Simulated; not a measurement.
# Pt4Zr4Ge4, a composed functional: a self-consistent calculation at fixed positions

Program: an electronic-structure code (development build), plane waves with its own PAW datasets. The cell is strained, with displaced atoms. It was generated, and needn't be a real material.

## Input

Lengths are in Å, energies in eV and positions fractional. Keys for the starting density, mixing and convergence are left out.

```yaml
crystal:
  lattice:
    - [6.609061, -0.11654, -0.047599]
    - [-0.06958, 4.041736, 0.024895]
    - [-0.054796, 0.048001, 7.748345]
  atoms:
    - { symbol: Pt, position: [0.152982, 0.260444, 0.041137] }
    - { symbol: Pt, position: [0.346856, 0.734059, 0.59634] }
    - { symbol: Pt, position: [0.653914, 0.300402, 0.4328] }
    - { symbol: Pt, position: [0.860668, 0.75415, 0.920909] }
    - { symbol: Zr, position: [0.038394, 0.293773, 0.662324] }
    - { symbol: Zr, position: [0.483566, 0.682987, 0.210608] }
    - { symbol: Zr, position: [0.527402, 0.290177, 0.840603] }
    - { symbol: Zr, position: [0.960182, 0.660304, 0.302384] }
    - { symbol: Ge, position: [0.23892, 0.262168, 0.365359] }
    - { symbol: Ge, position: [0.240208, 0.698586, 0.890623] }
    - { symbol: Ge, position: [0.719661, 0.274081, 0.123552] }
    - { symbol: Ge, position: [0.696985, 0.805766, 0.602106] }
kpoints:
  mp_grid: { grid: [3, 5, 3], shift: [0.0, 0.0, 0.5] }
magnetization:
  spin_polarized: false
scf:
  occupations: { method: gaussian, width: 0.0182 }
  lower_state_search: "off"
hamiltonian:
  pseudopotentials: { kind: paw }
  xc: { exchange: r2scan, correlation: pbesol }
basis:
  ecutwfc: 500
```

## Result

- Free energy: -84249.9359 eV per cell, -7020.8280 eV per atom (its zero depends on the PAW datasets)
- Energy extrapolated to zero smearing: -84249.9351 eV per cell
- Valence electrons: 176
- k-points at the start of the run: 23
- Spin: not polarised

Electrons near each atom are the smooth valence density's integral over a sphere (radii in Å: Pt 1.40, Zr 1.40, Ge 1.40). The spheres may overlap, only waves up to 11 Å⁻¹ are summed, and the values aren't ionic charges.

| Atom | Electrons |
|---|---|
| Pt 1 | 17.37 |
| Pt 2 | 17.31 |
| Pt 3 | 17.43 |
| Pt 4 | 17.11 |
| Zr 5 | 9.99 |
| Zr 6 | 10.24 |
| Zr 7 | 10.10 |
| Zr 8 | 10.18 |
| Ge 9 | 13.42 |
| Ge 10 | 13.90 |
| Ge 11 | 13.63 |
| Ge 12 | 13.59 |

Long-wave Fourier components of the smooth valence density, as the integral over the cell of the density times exp(-iG·r), in electrons:

| h k l | d, Å | Re | Im |
|---|---|---|---|
| 0 0 1 | 7.747 | 1.53 | 1.11 |
| 1 0 0 | 6.606 | -4.14 | -0.89 |
| 1 0 -1 | 5.061 | 13.1 | -4.36 |
| 1 0 1 | 4.992 | 23.6 | -3.36 |
| 0 1 0 | 4.040 | -20.1 | -1.82 |
| 0 0 2 | 3.874 | 17.0 | 3.42 |
| 0 1 1 | 3.600 | -27.0 | 4.80 |
| 0 1 -1 | 3.564 | 24.0 | -8.07 |
| 1 -1 0 | 3.501 | 1.41 | 5.67 |
| 1 1 0 | 3.394 | -0.13 | 2.90 |
| 1 0 -2 | 3.362 | -4.00 | -5.08 |
| 1 0 2 | 3.321 | 9.76 | 7.63 |
| 2 0 0 | 3.303 | -28.2 | -13.0 |
| 1 -1 -1 | 3.212 | 14.2 | -4.66 |

This state isn't known to be the ground state.
